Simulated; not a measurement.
# Hg2Cs4Cl4I4, a composed functional: a self-consistent calculation at fixed positions

Program: an electronic-structure code (development build), plane waves with its own PAW datasets. The cell matches entry 4118585 of the Crystallography Open Database, at 0.966 times its volume per atom.

## Input

Lengths are in Å, energies in eV and positions fractional. Keys for the starting density, mixing and convergence are left out.

```yaml
crystal:
  lattice:
    - [7.91638007, 0.0, 0.0]
    - [0.0, 7.66553079, 0.0]
    - [-3.03199482, 0.0, 9.24360796]
  atoms:
    - { symbol: Hg, position: [0.74472, 0.1143, 0.18693] }
    - { symbol: Hg, position: [0.25528, 0.6143, 0.81307] }
    - { symbol: Cs, position: [0.1907, 0.116, 0.05028] }
    - { symbol: Cs, position: [0.8093, 0.616, 0.94972] }
    - { symbol: Cl, position: [0.9801, 0.8687, 0.2475] }
    - { symbol: Cl, position: [0.0199, 0.3687, 0.7525] }
    - { symbol: Cl, position: [0.9794, 0.3547, 0.2452] }
    - { symbol: Cl, position: [0.0206, 0.8547, 0.7548] }
    - { symbol: Cs, position: [0.19736, 0.115, 0.547] }
    - { symbol: Cs, position: [0.80264, 0.615, 0.453] }
    - { symbol: I, position: [0.60539, 0.1158, 0.90055] }
    - { symbol: I, position: [0.39461, 0.6158, 0.09945] }
    - { symbol: I, position: [0.60954, 0.1092, 0.40494] }
    - { symbol: I, position: [0.39046, 0.6092, 0.59506] }
kpoints:
  mp_grid: { grid: [3, 3, 2], shift: [0.0, 0.5, 0.5] }
magnetization:
  spin_polarized: false
scf:
  occupations: { method: gaussian, width: 0.279 }
  lower_state_search: "off"
hamiltonian:
  pseudopotentials: { kind: paw }
  xc: { exchange: { rpbe: 0.25, slater: 0.75 }, correlation: lyp }
basis:
  ecutwfc: 420
```

## Result

- Free energy: -82587.2385 eV per cell, -5899.0885 eV per atom (its zero depends on the PAW datasets)
- Energy extrapolated to zero smearing: -82587.2385 eV per cell
- Valence electrons: 172
- k-points at the start of the run: 6
- Spin: not polarised

Electrons near each atom are the smooth valence density's integral over a sphere (radii in Å: Hg 1.40, Cs 1.40, Cl 1.28, I 1.40). The spheres may overlap, only waves up to 11 Å⁻¹ are summed, and the values aren't ionic charges.

| Atom | Electrons |
|---|---|
| Hg 1 | 18.62 |
| Hg 2 | 18.62 |
| Cs 3 | 6.66 |
| Cs 4 | 6.66 |
| Cl 5 | 6.16 |
| Cl 6 | 6.16 |
| Cl 7 | 6.17 |
| Cl 8 | 6.17 |
| Cs 9 | 6.66 |
| Cs 10 | 6.66 |
| I 11 | 15.09 |
| I 12 | 15.09 |
| I 13 | 15.09 |
| I 14 | 15.09 |

Long-wave Fourier components of the smooth valence density, as its integral over the cell times exp(-iG·r), in electrons:

| h k l | d, Å | Re | Im |
|---|---|---|---|
| 0 0 1 | 9.244 | 14.6 | 0.00 |
| 1 0 0 | 7.522 | -14.3 | 0.00 |
| 1 0 -1 | 6.999 | -35.6 | 0.00 |
| 0 1 1 | 5.901 | -21.0 | -25.1 |
| 0 1 -1 | 5.901 | 21.0 | 25.1 |
| 1 1 0 | 5.369 | 30.2 | 35.4 |
| 1 -1 0 | 5.369 | -30.2 | 35.4 |
| 1 1 -1 | 5.169 | 9.47 | 9.24 |
| 1 -1 -1 | 5.169 | -9.47 | 9.24 |
| 1 0 1 | 5.107 | 33.6 | 0.00 |
| 1 0 -2 | 4.635 | -8.45 | 0.00 |
| 0 0 2 | 4.622 | -7.86 | 0.00 |
| 1 1 1 | 4.250 | 7.13 | 8.05 |
| 1 -1 1 | 4.250 | -7.13 | 8.05 |

This state isn't known to be the ground state.
